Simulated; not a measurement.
# Li2N2O6, PBE: a self-consistent calculation at fixed positions

Program: an electronic-structure code (development build), plane waves with its own PAW datasets. The cell is a slab in vacuum. It was generated, and needn't be a real material.

## Input

Lengths are in Å, energies in eV and positions fractional. Keys for the starting density, mixing and convergence are left out.

```yaml
crystal:
  lattice:
    - [4.715844, 0.0, 0.0]
    - [-2.321908, 4.066756, 0.0]
    - [0.0, 0.0, 15.837598]
  atoms:
    - { symbol: Li, position: [0.960171, 0.040259, 0.042617] }
    - { symbol: Li, position: [0.29184, 0.713122, 0.201435] }
    - { symbol: "N", position: [0.944624, 0.021564, 0.285576] }
    - { symbol: "N", position: [0.605495, 0.361871, 0.125533] }
    - { symbol: O, position: [0.451399, 0.044094, 0.285634] }
    - { symbol: O, position: [0.960183, 0.544367, 0.287833] }
    - { symbol: O, position: [0.477459, 0.56015, 0.27448] }
    - { symbol: O, position: [0.139047, 0.400762, 0.126457] }
    - { symbol: O, position: [0.610122, 0.862372, 0.121929] }
    - { symbol: O, position: [0.089536, 0.859252, 0.119234] }
kpoints:
  mp_grid: { grid: [5, 5, 1], shift: [0.5, 0.5, 0.0] }
magnetization:
  spin_polarized: false
scf:
  occupations: { method: fermi_dirac }
  lower_state_search: "off"
hamiltonian:
  pseudopotentials: { kind: paw }
  xc: pbe
basis:
  ecutwfc: 420
```

## Result

- Free energy: -4549.3941 eV per cell, -454.9394 eV per atom (its zero depends on the PAW datasets)
- Energy extrapolated to zero smearing: -4549.2117 eV per cell
- Valence electrons: 52
- k-points at the start of the run: 13
- Spin: not polarised

Electrons near each atom are the smooth valence density's integral over a sphere (radii in Å: Li 1.40, N 1.02, O 0.95). The spheres may overlap, only waves up to 11 Å⁻¹ are summed, and the values aren't ionic charges.

| Atom | Electrons |
|---|---|
| Li 1 | 3.72 |
| Li 2 | 5.46 |
| N 3 | 3.91 |
| N 4 | 3.97 |
| O 5 | 5.13 |
| O 6 | 5.13 |
| O 7 | 5.15 |
| O 8 | 5.26 |
| O 9 | 5.26 |
| O 10 | 5.27 |

Long-wave Fourier components of the smooth valence density, as the integral over the cell of the density times exp(-iG·r), in electrons:

| h k l | d, Å | Re | Im |
|---|---|---|---|
| 0 0 1 | 15.838 | 15.1 | -41.8 |
| 0 0 2 | 7.919 | -19.3 | -16.1 |
| 0 0 3 | 5.279 | -2.48 | 0.85 |
| 1 0 0 | 4.095 | 0.73 | -2.31 |
| 0 1 0 | 4.067 | 0.52 | 4.89 |
| 1 -1 0 | 4.064 | -0.63 | 2.25 |
| 1 0 1 | 3.965 | -0.14 | -0.05 |
| 1 0 -1 | 3.965 | 4.42 | -1.95 |
| 0 0 4 | 3.959 | -4.73 | -14.3 |
| 0 1 1 | 3.939 | 6.19 | 2.54 |
| 0 1 -1 | 3.939 | -2.50 | 0.44 |
| 1 -1 1 | 3.937 | 3.20 | 4.35 |
| 1 -1 -1 | 3.937 | 0.67 | 0.68 |
| 1 0 2 | 3.638 | 1.56 | 0.61 |

This state isn't known to be the ground state.
